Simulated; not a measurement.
# Ni2P, r2SCAN: a self-consistent calculation at fixed positions

Program: an electronic-structure code (development build), plane waves with its own PAW datasets. The cell is a known structure type with other elements put in, at an estimated volume. It was generated, and needn't be a real material.

## Input

Lengths are in Å, energies in eV and positions fractional. Keys for the starting density, mixing and convergence are left out.

```yaml
crystal:
  lattice:
    - [0.0, 2.593943, 2.593943]
    - [2.593943, 0.0, 2.593943]
    - [2.593943, 2.593943, 0.0]
  atoms:
    - { symbol: Ni, position: [0.25, 0.25, 0.25] }
    - { symbol: Ni, position: [0.75, 0.75, 0.75] }
    - { symbol: P, position: [0.0, 0.0, 0.0] }
kpoints:
  mp_grid: { grid: [6, 6, 6], shift: [0.0, 0.0, 0.0] }
magnetization:
  spin_polarized: false
scf:
  occupations: { method: gaussian, width: 0.0752 }
  lower_state_search: "off"
hamiltonian:
  pseudopotentials: { kind: paw }
  xc: r2scan
basis:
  ecutwfc: 500
```

## Result

- Free energy: -12451.3419 eV per cell, -4150.4473 eV per atom (its zero depends on the PAW datasets)
- Energy extrapolated to zero smearing: -12451.3390 eV per cell
- Valence electrons: 41
- k-points at the start of the run: 16
- Spin: not polarised

Electrons near each atom are the smooth valence density's integral over a sphere (radii in Å: Ni 1.38, P 1.39). The spheres may overlap, only waves up to 11 Å⁻¹ are summed, and the values aren't ionic charges.

| Atom | Electrons |
|---|---|
| Ni 1 | 18.26 |
| Ni 2 | 18.26 |
| P 3 | 5.55 |

Long-wave Fourier components of the smooth valence density, as the integral over the cell of the density times exp(-iG·r), in electrons:

| h k l | d, Å | Re | Im |
|---|---|---|---|
| 0 0 1 | 2.995 | 1.74 | 0.00 |
| 0 1 0 | 2.995 | 1.74 | 0.00 |
| 1 0 0 | 2.995 | 1.74 | 0.00 |
| 1 1 1 | 2.995 | 1.74 | 0.00 |
| 0 1 1 | 2.594 | -24.0 | 0.00 |
| 1 0 1 | 2.594 | -24.0 | 0.00 |
| 1 1 0 | 2.594 | -24.0 | 0.00 |
| 0 1 -1 | 1.834 | 19.5 | 0.00 |
| 1 0 -1 | 1.834 | 19.5 | 0.00 |
| 1 1 2 | 1.834 | 19.5 | 0.00 |
| 1 2 1 | 1.834 | 19.5 | 0.00 |
| 1 -1 0 | 1.834 | 19.5 | 0.00 |
| 2 1 1 | 1.834 | 19.5 | 0.00 |
| 0 1 2 | 1.564 | -0.24 | 0.00 |

This state isn't known to be the ground state. Spin polarisation was switched off, and a magnetic state may lie much lower.
